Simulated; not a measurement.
# Cl8Pa2, r2SCAN: a self-consistent calculation at fixed positions

Program: an electronic-structure code (development build), plane waves with its own PAW datasets. The cell is a known structure type with other elements put in, at an estimated volume. It was generated, and needn't be a real material.

## Input

Lengths are in Å, energies in eV and positions fractional. Keys for the starting density, mixing and convergence are left out.

```yaml
crystal:
  lattice:
    - [-4.148723, 4.148723, 3.741091]
    - [4.148723, -4.148723, 3.741091]
    - [4.148723, 4.148723, -3.741091]
  atoms:
    - { symbol: Cl, position: [0.361, 0.804, 0.557] }
    - { symbol: Cl, position: [0.804, 0.747, 0.443] }
    - { symbol: Cl, position: [0.747, 0.804, 0.943] }
    - { symbol: Cl, position: [0.804, 0.361, 0.057] }
    - { symbol: Cl, position: [0.639, 0.196, 0.443] }
    - { symbol: Cl, position: [0.196, 0.639, 0.943] }
    - { symbol: Cl, position: [0.253, 0.196, 0.057] }
    - { symbol: Cl, position: [0.196, 0.253, 0.557] }
    - { symbol: Pa, position: [0.125, 0.875, 0.25] }
    - { symbol: Pa, position: [0.875, 0.125, 0.75] }
kpoints:
  mp_grid: { grid: [3, 3, 3], shift: [0.0, 0.0, 0.0] }
magnetization:
  spin_polarized: false
scf:
  occupations: { method: cold, width: 0.0575 }
  lower_state_search: "off"
hamiltonian:
  pseudopotentials: { kind: paw }
  xc: r2scan
basis:
  ecutwfc: 500
```

## Result

- Free energy: -36004.3804 eV per cell, -3600.4380 eV per atom (its zero depends on the PAW datasets)
- Energy extrapolated to zero smearing: -36004.3779 eV per cell
- Valence electrons: 82
- k-points at the start of the run: 6
- Spin: not polarised

Electrons near each atom are the smooth valence density's integral over a sphere (radii in Å: Cl 1.28, Pa 1.40). The spheres may overlap, only waves up to 11 Å⁻¹ are summed, and the values aren't ionic charges.

| Atom | Electrons |
|---|---|
| Cl 1 | 6.30 |
| Cl 2 | 6.30 |
| Cl 3 | 6.30 |
| Cl 4 | 6.30 |
| Cl 5 | 6.30 |
| Cl 6 | 6.30 |
| Cl 7 | 6.30 |
| Cl 8 | 6.30 |
| Pa 9 | 9.67 |
| Pa 10 | 9.67 |

Long-wave Fourier components of the smooth valence density, as its integral over the cell times exp(-iG·r), in electrons:

| h k l | d, Å | Re | Im |
|---|---|---|---|
| 0 1 0 | 5.557 | 13.0 | 0.00 |
| 0 1 -1 | 5.557 | -13.0 | 0.00 |
| 1 0 0 | 5.557 | 13.0 | 0.00 |
| 1 0 -1 | 5.557 | 13.0 | 0.00 |
| 1 -1 -1 | 4.149 | 19.0 | 0.00 |
| 1 -1 1 | 4.149 | -19.0 | 0.00 |
| 2 -1 0 | 3.324 | 1.51 | 0.00 |
| 2 -1 -1 | 3.324 | -1.51 | 0.00 |
| 0 1 1 | 3.324 | -1.51 | 0.00 |
| 0 1 -2 | 3.324 | 1.51 | 0.00 |
| 1 0 1 | 3.324 | 1.51 | 0.00 |
| 1 0 -2 | 3.324 | 1.51 | 0.00 |
| 1 -2 0 | 3.324 | 1.51 | 0.00 |
| 1 -2 1 | 3.324 | 1.51 | 0.00 |

This state isn't known to be the ground state.
